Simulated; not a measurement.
# HfSi, a composed functional: a self-consistent calculation at fixed positions

Program: an electronic-structure code (development build), plane waves with its own PAW datasets. The cell is a known structure type with other elements put in, at an estimated volume, with no exact symmetry. It was generated, and needn't be a real material.

## Input

Lengths are in Å, energies in eV and positions fractional. Keys for the starting density, mixing and convergence are left out.

```yaml
crystal:
  lattice:
    - [-0.00204984, 2.6002616, 2.60188075]
    - [2.60042412, -0.00123214, 2.60106305]
    - [2.60089037, 2.59991014, -0.00169838]
  atoms:
    - { symbol: Hf, position: [0.994499, 0.991578, 0.970203] }
    - { symbol: Si, position: [0.518023, 0.502456, 0.546761] }
kpoints:
  mp_grid: { grid: [6, 6, 6], shift: [0.0, 0.0, 0.0] }
magnetization:
  spin_polarized: false
scf:
  occupations: { method: fermi_dirac }
  lower_state_search: "off"
hamiltonian:
  pseudopotentials: { kind: paw }
  xc: { exchange: r2scan, correlation: pbe }
basis:
  ecutwfc: 500
```

## Result

- Free energy: -16370.3420 eV per cell, -8185.1710 eV per atom (its zero depends on the PAW datasets)
- Energy extrapolated to zero smearing: -16370.3360 eV per cell
- Valence electrons: 30
- k-points at the start of the run: 112
- Spin: not polarised

Electrons near each atom are the smooth valence density's integral over a sphere (radii in Å: Hf 1.40, Si 1.40). The spheres may overlap, only waves up to 11 Å⁻¹ are summed, and the values aren't ionic charges.

| Atom | Electrons |
|---|---|
| Hf 1 | 24.24 |
| Si 2 | 4.01 |

Long-wave Fourier components of the smooth valence density, as its integral over the cell times exp(-iG·r), in electrons:

| h k l | d, Å | Re | Im |
|---|---|---|---|
| 1 0 0 | 3.005 | 16.2 | 0.74 |
| 0 0 1 | 3.005 | 16.0 | 3.62 |
| 0 1 0 | 3.004 | 16.2 | 0.94 |
| 1 1 1 | 3.002 | 15.7 | 5.27 |
| 1 1 0 | 2.602 | 16.3 | 1.27 |
| 0 1 1 | 2.602 | 15.8 | 3.47 |
| 1 0 1 | 2.601 | 15.9 | 3.13 |
| 1 0 -1 | 1.841 | 10.7 | -1.67 |
| 1 -1 0 | 1.840 | 10.8 | -0.19 |
| 0 1 -1 | 1.840 | 10.7 | -1.48 |
| 2 1 1 | 1.839 | 10.3 | 3.36 |
| 1 2 1 | 1.839 | 10.3 | 3.54 |
| 1 1 2 | 1.839 | 9.70 | 4.90 |
| 1 1 -1 | 1.570 | 8.78 | -0.86 |

This state isn't known to be the ground state.
